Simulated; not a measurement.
# PbF2N2H4, PBE: a self-consistent calculation at fixed positions

Program: an electronic-structure code (development build), plane waves with its own PAW datasets. The cell is a known structure type with other elements put in, then strained and with its atoms displaced. It was generated, and needn't be a real material.

## Input

Lengths are in Å, energies in eV and positions fractional. Keys for the starting density, mixing and convergence are left out.

```yaml
crystal:
  lattice:
    - [0.126577, 3.330124, -0.052014]
    - [5.607892, -1.45675, 0.017048]
    - [1.456182, 0.130881, -5.157295]
  atoms:
    - { symbol: Pb, position: [0.00065, 0.002212, 0.994609] }
    - { symbol: F, position: [0.887807, 0.759278, 0.754057] }
    - { symbol: F, position: [0.112691, 0.235708, 0.248614] }
    - { symbol: "N", position: [0.60755, 0.217654, 0.768011] }
    - { symbol: "N", position: [0.400097, 0.787905, 0.228243] }
    - { symbol: H, position: [0.5962, 0.220036, 0.560518] }
    - { symbol: H, position: [0.380824, 0.784863, 0.434353] }
    - { symbol: H, position: [0.695964, 0.405039, 0.771281] }
    - { symbol: H, position: [0.309802, 0.597435, 0.221885] }
kpoints:
  mp_grid: { grid: [6, 4, 4], shift: [0.0, 0.0, 0.5] }
magnetization:
  spin_polarized: false
scf:
  occupations: { method: cold, width: 0.1806 }
  lower_state_search: "off"
hamiltonian:
  pseudopotentials: { kind: paw }
  xc: pbe
basis:
  ecutwfc: 420
```

## Result

- Free energy: -14354.9741 eV per cell, -1594.9971 eV per atom (its zero depends on the PAW datasets)
- Energy extrapolated to zero smearing: -14354.9741 eV per cell
- Valence electrons: 42
- k-points at the start of the run: 48
- Spin: not polarised

Electrons near each atom are the smooth valence density's integral over a sphere (radii in Å: Pb 1.40, F 0.96, N 1.02, H 0.66). The spheres may overlap, only waves up to 11 Å⁻¹ are summed, and the values aren't ionic charges.

| Atom | Electrons |
|---|---|
| Pb 1 | 12.20 |
| F 2 | 6.68 |
| F 3 | 6.68 |
| N 4 | 5.17 |
| N 5 | 5.15 |
| H 6 | 0.78 |
| H 7 | 0.80 |
| H 8 | 0.86 |
| H 9 | 0.82 |

Long-wave Fourier components of the smooth valence density, as its integral over the cell times exp(-iG·r), in electrons:

| h k l | d, Å | Re | Im |
|---|---|---|---|
| 0 1 0 | 5.447 | 13.0 | -0.17 |
| 0 0 1 | 5.153 | 10.9 | 0.34 |
| 0 1 1 | 4.384 | 6.63 | 0.06 |
| 0 1 -1 | 3.321 | 11.2 | 0.14 |
| 1 0 0 | 3.236 | 9.61 | 0.04 |
| 1 -1 0 | 3.123 | 9.08 | -0.10 |
| 1 0 1 | 2.887 | -4.99 | 0.36 |
| 0 2 1 | 2.734 | 7.23 | -0.07 |
| 1 -1 -1 | 2.731 | -5.74 | 0.04 |
| 0 2 0 | 2.724 | -9.92 | -0.29 |
| 0 1 2 | 2.620 | 5.91 | 0.38 |
| 1 -1 1 | 2.614 | 18.7 | 0.20 |
| 1 0 -1 | 2.613 | 17.8 | -0.30 |
| 0 0 2 | 2.577 | -9.81 | 0.44 |

This state isn't known to be the ground state.
